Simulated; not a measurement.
# ScMn4Al8, r2SCAN: a self-consistent calculation at fixed positions

Program: an electronic-structure code (development build), plane waves with its own PAW datasets. The cell matches entry 1533996 of the Crystallography Open Database, at 0.982 times its volume per atom.

## Input

Lengths are in Å, energies in eV and positions fractional. Keys for the starting density, mixing and convergence are left out.

```yaml
crystal:
  lattice:
    - [0.0, 0.0, 5.031773]
    - [4.359731, -4.359731, 2.515887]
    - [4.359731, 4.359731, -2.515887]
  atoms:
    - { symbol: Sc, position: [0.0, 0.0, 0.0] }
    - { symbol: Mn, position: [0.5, 0.0, 0.5] }
    - { symbol: Mn, position: [0.5, 0.5, 0.0] }
    - { symbol: Mn, position: [0.0, 0.0, 0.5] }
    - { symbol: Mn, position: [0.0, 0.5, 0.0] }
    - { symbol: Al, position: [0.5, 0.781, 0.781] }
    - { symbol: Al, position: [0.281, 0.219, 0.781] }
    - { symbol: Al, position: [0.5, 0.219, 0.219] }
    - { symbol: Al, position: [0.719, 0.781, 0.219] }
    - { symbol: Al, position: [0.0, 0.3378, 0.3378] }
    - { symbol: Al, position: [0.3378, 0.6622, 0.3378] }
    - { symbol: Al, position: [0.0, 0.6622, 0.6622] }
    - { symbol: Al, position: [0.6622, 0.3378, 0.6622] }
kpoints:
  mp_grid: { grid: [4, 3, 3], shift: [0.0, 0.0, 0.0] }
magnetization:
  spin_polarized: false
scf:
  occupations: { method: tetrahedron }
  lower_state_search: "off"
hamiltonian:
  pseudopotentials: { kind: paw }
  xc: r2scan
basis:
  ecutwfc: 500
```

## Result

- Free energy: -22082.5873 eV per cell, -1698.6606 eV per atom (its zero depends on the PAW datasets)
- Valence electrons: 95
- k-points at the start of the run: 14
- Spin: not polarised

Electrons near each atom are the smooth valence density's integral over a sphere (radii in Å: Sc 1.40, Mn 1.40, Al 1.40). The spheres may overlap, only waves up to 11 Å⁻¹ are summed, and the values aren't ionic charges.

| Atom | Electrons |
|---|---|
| Sc 1 | 9.44 |
| Mn 2 | 14.89 |
| Mn 3 | 14.89 |
| Mn 4 | 14.89 |
| Mn 5 | 14.89 |
| Al 6 | 2.45 |
| Al 7 | 2.45 |
| Al 8 | 2.45 |
| Al 9 | 2.45 |
| Al 10 | 2.27 |
| Al 11 | 2.26 |
| Al 12 | 2.27 |
| Al 13 | 2.26 |

Long-wave Fourier components of the smooth valence density, as its integral over the cell times exp(-iG·r), in electrons:

| h k l | d, Å | Re | Im |
|---|---|---|---|
| 0 0 1 | 6.166 | 6.68 | 0.00 |
| 0 1 0 | 6.166 | 6.68 | 0.00 |
| 0 1 1 | 4.360 | -40.3 | 0.00 |
| 0 1 -1 | 4.360 | -40.2 | 0.00 |
| 1 0 -1 | 4.358 | 6.12 | 0.00 |
| 1 1 0 | 4.358 | 6.12 | 0.00 |
| 1 1 -1 | 4.358 | 6.11 | 0.00 |
| 1 0 0 | 4.358 | 6.12 | 0.00 |
| 0 0 2 | 3.083 | 45.6 | 0.00 |
| 0 2 0 | 3.083 | 45.6 | 0.00 |
| 1 0 1 | 3.082 | 6.15 | 0.00 |
| 1 0 -2 | 3.082 | 6.15 | 0.00 |
| 1 1 1 | 3.082 | 6.15 | 0.00 |
| 1 1 -2 | 3.082 | 6.15 | 0.00 |

This state isn't known to be the ground state.
